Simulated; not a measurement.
# Y2Cd2Si2, a composed functional: a self-consistent calculation at fixed positions

Program: an electronic-structure code (development build), plane waves with its own PAW datasets. The cell is a known structure type with other elements put in, then strained and with its atoms displaced. It was generated, and needn't be a real material.

## Input

Lengths are in Å, energies in eV and positions fractional. Keys for the starting density, mixing and convergence are left out.

```yaml
crystal:
  lattice:
    - [4.315914, -0.036051, -0.012985]
    - [-0.036051, 4.322111, -0.007637]
    - [-0.02315, -0.013616, 7.680847]
  atoms:
    - { symbol: "Y", position: [0.239825, 0.23029, 0.656259] }
    - { symbol: "Y", position: [0.756261, 0.724912, 0.358451] }
    - { symbol: Cd, position: [0.780987, 0.228864, 0.02388] }
    - { symbol: Cd, position: [0.247129, 0.765022, 0.99359] }
    - { symbol: Si, position: [0.252055, 0.245919, 0.194391] }
    - { symbol: Si, position: [0.759444, 0.771119, 0.796715] }
kpoints:
  mp_grid: { grid: [4, 4, 3], shift: [0.5, 0.5, 0.0] }
magnetization:
  spin_polarized: false
scf:
  occupations: { method: fermi_dirac }
  lower_state_search: "off"
hamiltonian:
  pseudopotentials: { kind: paw }
  xc:
    exchange: { pbe: { weight: 1.0, kappa: 0.807, mu: 0.2769 } }
    correlation: lyp
basis:
  ecutwfc: 420
```

## Result

- Free energy: -25647.2597 eV per cell, -4274.5433 eV per atom (its zero depends on the PAW datasets)
- Energy extrapolated to zero smearing: -25647.1968 eV per cell
- Valence electrons: 70
- k-points at the start of the run: 24
- Spin: not polarised

Electrons near each atom are the smooth valence density's integral over a sphere (radii in Å: Y 1.40, Cd 1.40, Si 1.40). The spheres may overlap, only waves up to 11 Å⁻¹ are summed, and the values aren't ionic charges.

| Atom | Electrons |
|---|---|
| Y 1 | 8.77 |
| Y 2 | 8.76 |
| Cd 3 | 19.04 |
| Cd 4 | 19.01 |
| Si 5 | 3.41 |
| Si 6 | 3.31 |

Long-wave Fourier components of the smooth valence density, as its integral over the cell times exp(-iG·r), in electrons:

| h k l | d, Å | Re | Im |
|---|---|---|---|
| 0 0 1 | 7.681 | 27.8 | -1.44 |
| 0 1 0 | 4.322 | 3.80 | 0.02 |
| 1 0 0 | 4.315 | 4.30 | -0.30 |
| 0 0 2 | 3.840 | 23.2 | -3.16 |
| 0 1 -1 | 3.772 | -0.20 | -1.79 |
| 1 0 -1 | 3.772 | -6.92 | -0.90 |
| 0 1 1 | 3.761 | 7.65 | 1.10 |
| 1 0 1 | 3.752 | 12.5 | -1.18 |
| 1 -1 0 | 3.079 | -13.7 | 1.56 |
| 1 1 0 | 3.029 | 14.5 | -3.27 |
| 1 0 -2 | 2.877 | 8.16 | 0.82 |
| 0 1 -2 | 2.876 | 18.1 | 3.12 |
| 0 1 2 | 2.865 | -12.6 | -0.26 |
| 1 0 2 | 2.860 | -3.19 | -0.77 |

This state isn't known to be the ground state.
